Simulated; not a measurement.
# ONH3, a composed functional: a self-consistent calculation at fixed positions

Program: an electronic-structure code (development build), plane waves with its own PAW datasets. The system is an isolated atom, molecule or cluster in a periodic box.

## Input

Lengths are in Å, energies in eV and positions fractional. Keys for the starting density, mixing and convergence are left out.

```yaml
crystal:
  lattice:
    - [11.872912, 0.0, 0.0]
    - [0.0, 12.677905, 0.0]
    - [0.0, 0.0, 13.12231]
  atoms:
    - { symbol: O, position: [0.456330459, 0.438845851, 0.518119742] }
    - { symbol: "N", position: [0.54146631, 0.502701009, 0.478093496] }
    - { symbol: H, position: [0.478577324, 0.427355442, 0.587117553] }
    - { symbol: H, position: [0.513057784, 0.531145109, 0.412882447] }
    - { symbol: H, position: [0.543669541, 0.572644558, 0.5259922] }
kpoints:
  mp_grid: { grid: [1, 1, 1], shift: [0.0, 0.0, 0.0] }
magnetization:
  spin_polarized: false
scf:
  occupations: { method: fixed }
  lower_state_search: "off"
hamiltonian:
  pseudopotentials: { kind: paw }
  xc: { exchange: r2scan, correlation: pbesol }
basis:
  ecutwfc: 500
```

## Result

- Free energy: -1002.1286 eV per cell, -200.4257 eV per atom (its zero depends on the PAW datasets)
- Valence electrons: 14
- k-points at the start of the run: 1
- Spin: not polarised

Electrons near each atom are the smooth valence density's integral over a sphere (radii in Å: O 0.95, N 1.02, H 0.66). The spheres may overlap, only waves up to 11 Å⁻¹ are summed, and the values aren't ionic charges.

| Atom | Electrons |
|---|---|
| O 1 | 6.01 |
| N 2 | 5.50 |
| H 3 | 1.10 |
| H 4 | 1.04 |
| H 5 | 0.87 |

Long-wave Fourier components of the smooth valence density, as its integral over the cell times exp(-iG·r), in electrons:

| h k l | d, Å | Re | Im |
|---|---|---|---|
| 0 0 1 | 13.122 | -13.4 | 0.07 |
| 0 1 0 | 12.678 | -13.0 | -2.07 |
| 1 0 0 | 11.873 | -13.1 | -0.13 |
| 0 1 1 | 9.118 | 12.9 | 2.02 |
| 0 1 -1 | 9.118 | 12.1 | 1.98 |
| 1 0 1 | 8.804 | 13.0 | 0.07 |
| 1 0 -1 | 8.804 | 12.1 | 0.20 |
| 1 1 0 | 8.666 | 11.5 | 1.96 |
| 1 -1 0 | 8.666 | 13.0 | -1.92 |
| 1 1 1 | 7.231 | -11.8 | -2.02 |
| 1 1 -1 | 7.231 | -10.1 | -1.79 |
| 1 -1 1 | 7.231 | -12.5 | 1.93 |
| 1 -1 -1 | 7.231 | -12.5 | 1.76 |
| 0 0 2 | 6.561 | 11.8 | -0.16 |

This state isn't known to be the ground state.
